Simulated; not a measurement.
# Cl2Cd2Co2, r2SCAN0: a self-consistent calculation at fixed positions

Program: an electronic-structure code (development build), plane waves with its own PAW datasets. The cell is a known structure type with other elements put in, at an estimated volume. It was generated, and needn't be a real material.

## Input

Lengths are in Å, energies in eV and positions fractional. Keys for the starting density, mixing and convergence are left out.

```yaml
crystal:
  lattice:
    - [3.97288515, 0.0, 0.0]
    - [0.0, 3.97288515, 0.0]
    - [0.0, 0.0, 6.73403986]
  atoms:
    - { symbol: Cl, position: [0.0, 0.5, 0.635], spin: 0.0 }
    - { symbol: Cl, position: [0.5, 0.0, 0.365], spin: 0.0 }
    - { symbol: Cd, position: [0.0, 0.0, 0.0], spin: 0.0 }
    - { symbol: Cd, position: [0.5, 0.5, 0.0], spin: 0.0 }
    - { symbol: Co, position: [0.0, 0.5, 0.18], spin: 3.0 }
    - { symbol: Co, position: [0.5, 0.0, 0.82], spin: -3.0 }
kpoints:
  mp_grid: { grid: [2, 2, 1], shift: [0, 0, 0] }
magnetization:
  spin_polarized: true
scf:
  occupations: { method: gaussian, width: 0.0149 }
hamiltonian:
  pseudopotentials: { kind: paw }
  xc: r2scan0
basis:
  ecutwfc: 500
```

## Result

The hybrid ran on the mesh above. Its free energy and density were then corrected to a 5×5×3 mesh, by adding the change that an r2SCAN run showed between the two meshes.

- Free energy: -28957.6717 eV per cell, -4826.2786 eV per atom (its zero depends on the PAW datasets)
- Valence electrons: 88
- Spin: collinear
- Total spin moment of the cell: about 0.0 μB

Electrons near each atom are the smooth valence density's integral over a sphere (radii in Å: Cl 1.28, Cd 1.40, Co 1.39). The spheres may overlap, only waves up to 11 Å⁻¹ are summed, and the values aren't ionic charges. The spin moments are the program's own, from other spheres that don't overlap.

| Atom | Electrons | Spin moment, μB |
|---|---|---|
| Cl 1 | 6.19 | -0.03 |
| Cl 2 | 6.19 | 0.03 |
| Cd 3 | 19.32 | 0.00 |
| Cd 4 | 19.32 | 0.00 |
| Co 5 | 16.71 | 1.91 |
| Co 6 | 16.71 | -1.91 |

Long-wave Fourier components of the smooth valence density, as its integral over the cell times exp(-iG·r), in electrons:

| h k l | d, Å | Re | Im |
|---|---|---|---|
| 0 0 1 | 6.734 | 41.8 | 0.00 |
| 0 1 1 | 3.422 | 0.00 | 17.8 |
| 0 1 -1 | 3.422 | 0.00 | -17.8 |
| 1 0 1 | 3.422 | 0.00 | -17.8 |
| 1 0 -1 | 3.422 | 0.00 | 17.8 |
| 0 0 2 | 3.367 | 11.4 | 0.00 |
| 1 1 0 | 2.809 | -5.05 | 0.00 |
| 1 -1 0 | 2.809 | -5.23 | 0.00 |
| 1 1 1 | 2.593 | 17.6 | 0.00 |
| 1 1 -1 | 2.593 | 17.6 | 0.00 |
| 1 -1 1 | 2.593 | 17.5 | 0.00 |
| 1 -1 -1 | 2.593 | 17.5 | 0.00 |
| 0 1 2 | 2.569 | 0.00 | 23.5 |
| 0 1 -2 | 2.569 | 0.00 | -23.5 |

This state isn't known to be the ground state.
